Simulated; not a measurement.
# Ca2Cl2F2, PBE: a self-consistent calculation at fixed positions

Program: an electronic-structure code (development build), plane waves with its own PAW datasets. The cell matches entry 9011173 of the Crystallography Open Database, at 1.029 times its volume per atom.

## Input

Lengths are in Å, energies in eV and positions fractional. Keys for the starting density, mixing and convergence are left out.

```yaml
crystal:
  lattice:
    - [3.930957, 0.0, 0.0]
    - [0.0, 3.930957, 0.0]
    - [0.0, 0.0, 6.882708]
  atoms:
    - { symbol: Ca, position: [0.25, 0.25, 0.1962] }
    - { symbol: Ca, position: [0.75, 0.75, 0.8038] }
    - { symbol: Cl, position: [0.25, 0.25, 0.6432] }
    - { symbol: Cl, position: [0.75, 0.75, 0.3568] }
    - { symbol: F, position: [0.75, 0.25, 0.0] }
    - { symbol: F, position: [0.25, 0.75, 0.0] }
kpoints:
  mp_grid: { grid: [5, 5, 3], shift: [0.0, 0.0, 0.5] }
magnetization:
  spin_polarized: false
scf:
  occupations: { method: fermi_dirac }
  lower_state_search: "off"
hamiltonian:
  pseudopotentials: { kind: paw }
  xc: pbe
basis:
  ecutwfc: 420
```

## Result

- Free energy: -7422.8500 eV per cell, -1237.1417 eV per atom (its zero depends on the PAW datasets)
- Energy extrapolated to zero smearing: -7422.8500 eV per cell
- Valence electrons: 48
- k-points at the start of the run: 12
- Spin: not polarised

Electrons near each atom are the smooth valence density's integral over a sphere (radii in Å: Ca 1.40, Cl 1.28, F 0.96). The spheres may overlap, only waves up to 11 Å⁻¹ are summed, and the values aren't ionic charges.

| Atom | Electrons |
|---|---|
| Ca 1 | 8.38 |
| Ca 2 | 8.38 |
| Cl 3 | 6.26 |
| Cl 4 | 6.26 |
| F 5 | 6.73 |
| F 6 | 6.73 |

Long-wave Fourier components of the smooth valence density, as its integral over the cell times exp(-iG·r), in electrons:

| h k l | d, Å | Re | Im |
|---|---|---|---|
| 0 0 1 | 6.883 | 11.4 | 0.00 |
| 0 0 2 | 3.441 | 0.20 | 0.00 |
| 0 1 1 | 3.413 | -5.06 | 0.00 |
| 0 1 -1 | 3.413 | 5.06 | 0.00 |
| 1 0 1 | 3.413 | -5.06 | 0.00 |
| 1 0 -1 | 3.413 | 5.06 | 0.00 |
| 1 1 0 | 2.780 | -6.22 | 0.00 |
| 1 -1 0 | 2.780 | 6.22 | 0.00 |
| 0 1 2 | 2.589 | -11.6 | 0.00 |
| 0 1 -2 | 2.589 | 11.6 | 0.00 |
| 1 0 2 | 2.589 | -11.6 | 0.00 |
| 1 0 -2 | 2.589 | 11.6 | 0.00 |
| 1 1 1 | 2.577 | 10.2 | 0.00 |
| 1 1 -1 | 2.577 | 10.2 | 0.00 |

This state isn't known to be the ground state.
